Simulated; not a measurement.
# CeAs, r2SCAN: a self-consistent calculation at fixed positions

Program: an electronic-structure code (development build), plane waves with its own PAW datasets. The cell is a known structure type with other elements put in, at an estimated volume. It was generated, and needn't be a real material.

## Input

Lengths are in Å, energies in eV and positions fractional. Keys for the starting density, mixing and convergence are left out.

```yaml
crystal:
  lattice:
    - [0.0, 3.00678009, 3.00678009]
    - [3.00678009, 0.0, 3.00678009]
    - [3.00678009, 3.00678009, 0.0]
  atoms:
    - { symbol: Ce, position: [0.0, 0.0, 0.0], spin: 1.0 }
    - { symbol: As, position: [0.5, 0.5, 0.5] }
kpoints:
  mp_grid: { grid: [5, 5, 5], shift: [0.0, 0.0, 0.0] }
magnetization:
  spin_polarized: true
scf:
  occupations: { method: fermi_dirac }
hamiltonian:
  pseudopotentials: { kind: paw }
  xc: r2scan
basis:
  ecutwfc: 500
```

## Result

- Free energy: -11457.7994 eV per cell, -5728.8997 eV per atom (its zero depends on the PAW datasets)
- Energy extrapolated to zero smearing: -11457.7764 eV per cell
- Valence electrons: 27
- k-points at the start of the run: 10
- Spin: collinear
- Total spin moment of the cell: about 0.9 μB

Electrons near each atom are the smooth valence density's integral over a sphere (radii in Å: Ce 1.40, As 1.40). The spheres may overlap, only waves up to 11 Å⁻¹ are summed, and the values aren't ionic charges. The spin moments are the program's own, from other spheres that don't overlap.

| Atom | Electrons | Spin moment, μB |
|---|---|---|
| Ce 1 | 9.28 | 0.88 |
| As 2 | 14.29 | -0.03 |

Long-wave Fourier components of the smooth valence density, as its integral over the cell times exp(-iG·r), in electrons:

| h k l | d, Å | Re | Im |
|---|---|---|---|
| 0 0 1 | 3.472 | -5.45 | 0.00 |
| 0 1 0 | 3.472 | -5.45 | 0.00 |
| 1 0 0 | 3.472 | -5.45 | 0.00 |
| 1 1 1 | 3.472 | -5.45 | 0.00 |
| 0 1 1 | 3.007 | 14.7 | 0.00 |
| 1 0 1 | 3.007 | 14.7 | 0.00 |
| 1 1 0 | 3.007 | 14.7 | 0.00 |
| 0 1 -1 | 2.126 | 9.54 | 0.00 |
| 1 0 -1 | 2.126 | 9.54 | 0.00 |
| 1 1 2 | 2.126 | 9.54 | 0.00 |
| 1 2 1 | 2.126 | 9.54 | 0.00 |
| 1 -1 0 | 2.126 | 9.54 | 0.00 |
| 2 1 1 | 2.126 | 9.54 | 0.00 |
| 0 1 2 | 1.813 | -5.44 | 0.00 |

This state isn't known to be the ground state. An open f shell has many self-consistent states, and a run often ends in a higher one.
